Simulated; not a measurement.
# C4H6, r2SCAN: a self-consistent calculation at fixed positions

Program: an electronic-structure code (development build), plane waves with its own PAW datasets. The system is an isolated atom, molecule or cluster in a periodic box.

## Input

Lengths are in Å, energies in eV and positions fractional. Keys for the starting density, mixing and convergence are left out.

```yaml
crystal:
  lattice:
    - [9.901884, 0.0, 0.0]
    - [0.0, 10.503591, 0.0]
    - [0.0, 0.0, 12.68132]
  atoms:
    - { symbol: C, position: [0.462921325, 0.4658442, 0.620115967] }
    - { symbol: C, position: [0.532542487, 0.538766597, 0.556291355] }
    - { symbol: C, position: [0.49865169, 0.546130343, 0.442249365] }
    - { symbol: C, position: [0.502232546, 0.448936391, 0.379306779] }
    - { symbol: H, position: [0.489540047, 0.454146867, 0.70239415] }
    - { symbol: H, position: [0.381143134, 0.409433134, 0.586002926] }
    - { symbol: H, position: [0.618856866, 0.590627829, 0.587364167] }
    - { symbol: H, position: [0.473382378, 0.640690979, 0.40964225] }
    - { symbol: H, position: [0.475335782, 0.458606046, 0.29760585] }
    - { symbol: H, position: [0.528920366, 0.359309021, 0.4063929] }
kpoints:
  mp_grid: { grid: [1, 1, 1], shift: [0.0, 0.0, 0.0] }
magnetization:
  spin_polarized: false
scf:
  occupations: { method: gaussian, width: 0.0206 }
  lower_state_search: "off"
hamiltonian:
  pseudopotentials: { kind: paw }
  xc: r2scan
basis:
  ecutwfc: 500
```

## Result

- Free energy: -1101.5573 eV per cell, -110.1557 eV per atom (its zero depends on the PAW datasets)
- Energy extrapolated to zero smearing: -1101.5573 eV per cell
- Valence electrons: 22
- k-points at the start of the run: 1
- Spin: not polarised

Electrons near each atom are the smooth valence density's integral over a sphere (radii in Å: C 1.06, H 0.66). The spheres may overlap, only waves up to 11 Å⁻¹ are summed, and the values aren't ionic charges.

| Atom | Electrons |
|---|---|
| C 1 | 4.63 |
| C 2 | 4.70 |
| C 3 | 4.71 |
| C 4 | 4.74 |
| H 5 | 0.88 |
| H 6 | 0.87 |
| H 7 | 0.88 |
| H 8 | 0.86 |
| H 9 | 0.89 |
| H 10 | 0.94 |

Long-wave Fourier components of the smooth valence density, as its integral over the cell times exp(-iG·r), in electrons:

| h k l | d, Å | Re | Im |
|---|---|---|---|
| 0 0 1 | 12.681 | -16.8 | -0.09 |
| 0 1 0 | 10.504 | -19.5 | -0.53 |
| 1 0 0 | 9.902 | -20.2 | -0.30 |
| 0 1 1 | 8.089 | 14.6 | -0.42 |
| 0 1 -1 | 8.089 | 15.0 | -0.06 |
| 1 0 1 | 7.804 | 15.7 | 0.37 |
| 1 0 -1 | 7.804 | 15.1 | -0.41 |
| 1 1 0 | 7.205 | 17.2 | 0.79 |
| 1 -1 0 | 7.205 | 18.7 | -0.22 |
| 0 0 2 | 6.341 | 5.83 | 0.10 |
| 1 1 1 | 6.264 | -13.1 | -0.44 |
| 1 1 -1 | 6.264 | -12.9 | 0.92 |
| 1 -1 1 | 6.264 | -14.7 | 0.30 |
| 1 -1 -1 | 6.264 | -13.7 | -0.72 |

This state isn't known to be the ground state.
